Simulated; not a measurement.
# Sb2C6N6, a composed functional: a self-consistent calculation at fixed positions

Program: an electronic-structure code (development build), plane waves with its own PAW datasets. The cell is a known structure type with other elements put in, at an estimated volume. It was generated, and needn't be a real material.

## Input

Lengths are in Å, energies in eV and positions fractional. Keys for the starting density, mixing and convergence are left out.

```yaml
crystal:
  lattice:
    - [4.784868, 3.592556, 0.0]
    - [4.784868, -3.592556, 0.0]
    - [1.804161, 0.0, -9.111681]
  atoms:
    - { symbol: Sb, position: [0.2904, 0.2904, 0.7384] }
    - { symbol: Sb, position: [0.7096, 0.7096, 0.2616] }
    - { symbol: C, position: [0.439, 0.019, 0.638] }
    - { symbol: C, position: [0.981, 0.561, 0.362] }
    - { symbol: "N", position: [0.379, 0.987, 0.051] }
    - { symbol: "N", position: [0.013, 0.621, 0.949] }
    - { symbol: C, position: [0.99, 0.236, 0.745] }
    - { symbol: C, position: [0.764, 0.01, 0.255] }
    - { symbol: "N", position: [0.795, 0.221, 0.755] }
    - { symbol: "N", position: [0.779, 0.205, 0.245] }
    - { symbol: "N", position: [0.515, 0.861, 0.557] }
    - { symbol: "N", position: [0.139, 0.485, 0.443] }
    - { symbol: C, position: [0.348, 0.078, 0.93] }
    - { symbol: C, position: [0.922, 0.652, 0.07] }
kpoints:
  mp_grid: { grid: [3, 3, 2], shift: [0.0, 0.0, 0.5] }
magnetization:
  spin_polarized: false
scf:
  occupations: { method: fermi_dirac }
  lower_state_search: "off"
hamiltonian:
  pseudopotentials: { kind: paw }
  xc: { exchange: b88, correlation: vwn5 }
basis:
  ecutwfc: 420
```

## Result

- Free energy: -17008.6720 eV per cell, -1214.9051 eV per atom (its zero depends on the PAW datasets)
- Energy extrapolated to zero smearing: -17008.6720 eV per cell
- Valence electrons: 84
- k-points at the start of the run: 6
- Spin: not polarised

Electrons near each atom are the smooth valence density's integral over a sphere (radii in Å: Sb 1.40, C 1.06, N 1.02). The spheres may overlap, only waves up to 11 Å⁻¹ are summed, and the values aren't ionic charges.

| Atom | Electrons |
|---|---|
| Sb 1 | 13.71 |
| Sb 2 | 13.71 |
| C 3 | 4.51 |
| C 4 | 4.51 |
| N 5 | 5.19 |
| N 6 | 5.19 |
| C 7 | 4.75 |
| C 8 | 4.75 |
| N 9 | 5.19 |
| N 10 | 5.19 |
| N 11 | 5.05 |
| N 12 | 5.05 |
| C 13 | 4.61 |
| C 14 | 4.61 |

Long-wave Fourier components of the smooth valence density, as its integral over the cell times exp(-iG·r), in electrons:

| h k l | d, Å | Re | Im |
|---|---|---|---|
| 0 0 1 | 9.112 | 0.12 | 0.00 |
| 0 1 0 | 5.706 | 0.31 | -3.72 |
| 1 0 0 | 5.706 | 0.31 | 3.72 |
| 0 1 1 | 5.115 | 30.7 | 4.25 |
| 1 0 1 | 5.115 | 30.7 | -4.25 |
| 1 1 0 | 4.694 | -33.9 | 0.00 |
| 0 1 -1 | 4.598 | -22.1 | -2.59 |
| 1 0 -1 | 4.598 | -22.1 | 2.59 |
| 0 0 2 | 4.556 | -21.1 | 0.00 |
| 1 1 1 | 4.548 | -0.96 | 0.00 |
| 1 1 -1 | 3.877 | 2.47 | 0.00 |
| 0 1 2 | 3.785 | -0.18 | 5.17 |
| 1 0 2 | 3.785 | -0.18 | -5.17 |
| 1 1 2 | 3.642 | -6.67 | 0.00 |

This state isn't known to be the ground state.
